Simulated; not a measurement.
# H2Y2As, HSE06 with spin-orbit coupling: a self-consistent calculation at fixed positions

Program: an electronic-structure code (development build), plane waves with its own PAW datasets. The cell is a known structure type with other elements put in, at an estimated volume. It was generated, and needn't be a real material.

## Input

Lengths are in Å, energies in eV and positions fractional. Keys for the starting density, mixing and convergence are left out.

```yaml
crystal:
  lattice:
    - [1.92463, 3.333554, 0.0]
    - [-1.92463, 3.333554, 0.0]
    - [0.0, 0.0, 6.315013]
  atoms:
    - { symbol: H, position: [0.3333, 0.3334, 0.607] }
    - { symbol: H, position: [0.6667, 0.6666, 0.393] }
    - { symbol: "Y", position: [0.3333, 0.3334, 0.2265] }
    - { symbol: "Y", position: [0.6667, 0.6666, 0.7735] }
    - { symbol: As, position: [0.0, 0.0, 0.0] }
kpoints:
  mp_grid: { grid: [3, 3, 2], shift: [0, 0, 0] }
magnetization:
  noncollinear: true
  spin_orbit: true
scf:
  occupations: { method: fermi_dirac }
hamiltonian:
  pseudopotentials: { kind: paw_fr }
  xc: hse06
basis:
  ecutwfc: 420
```

## Result

The hybrid ran on the mesh above. Its free energy and density were then corrected to a 5×5×3 mesh, by adding the change that a PBE run showed between the two meshes.

- Free energy: -12593.2217 eV per cell, -2518.6443 eV per atom (its zero depends on the PAW datasets)
- Valence electrons: 39
- k-points at the start of the run: 8
- Spin: spinor wavefunctions, with every site's spin moment under 0.01 μB

Electrons near each atom are the smooth valence density's integral over a sphere (radii in Å: H 0.66, Y 1.40, As 1.40). The spheres may overlap, only waves up to 11 Å⁻¹ are summed, and the values aren't ionic charges.

| Atom | Electrons |
|---|---|
| H 1 | 0.64 |
| H 2 | 0.64 |
| Y 3 | 8.99 |
| Y 4 | 8.99 |
| As 5 | 14.72 |

Long-wave Fourier components of the smooth valence density, as its integral over the cell times exp(-iG·r), in electrons:

| h k l | d, Å | Re | Im |
|---|---|---|---|
| 0 0 1 | 6.315 | 14.8 | 0.00 |
| 0 1 0 | 3.334 | 4.18 | 0.00 |
| 1 1 0 | 3.334 | 4.19 | 0.00 |
| 1 0 0 | 3.334 | 4.19 | 0.00 |
| 0 0 2 | 3.158 | 0.30 | 0.00 |
| 0 1 1 | 2.948 | 1.91 | 0.00 |
| 0 1 -1 | 2.948 | 17.8 | 0.00 |
| 1 0 1 | 2.948 | 1.90 | 0.00 |
| 1 0 -1 | 2.948 | 17.8 | 0.00 |
| 1 1 1 | 2.948 | 17.8 | 0.00 |
| 1 1 -1 | 2.948 | 1.90 | 0.00 |
| 0 1 2 | 2.292 | 8.70 | 0.00 |
| 0 1 -2 | 2.292 | 14.3 | 0.00 |
| 1 1 2 | 2.292 | 14.3 | 0.00 |

This state isn't known to be the ground state.
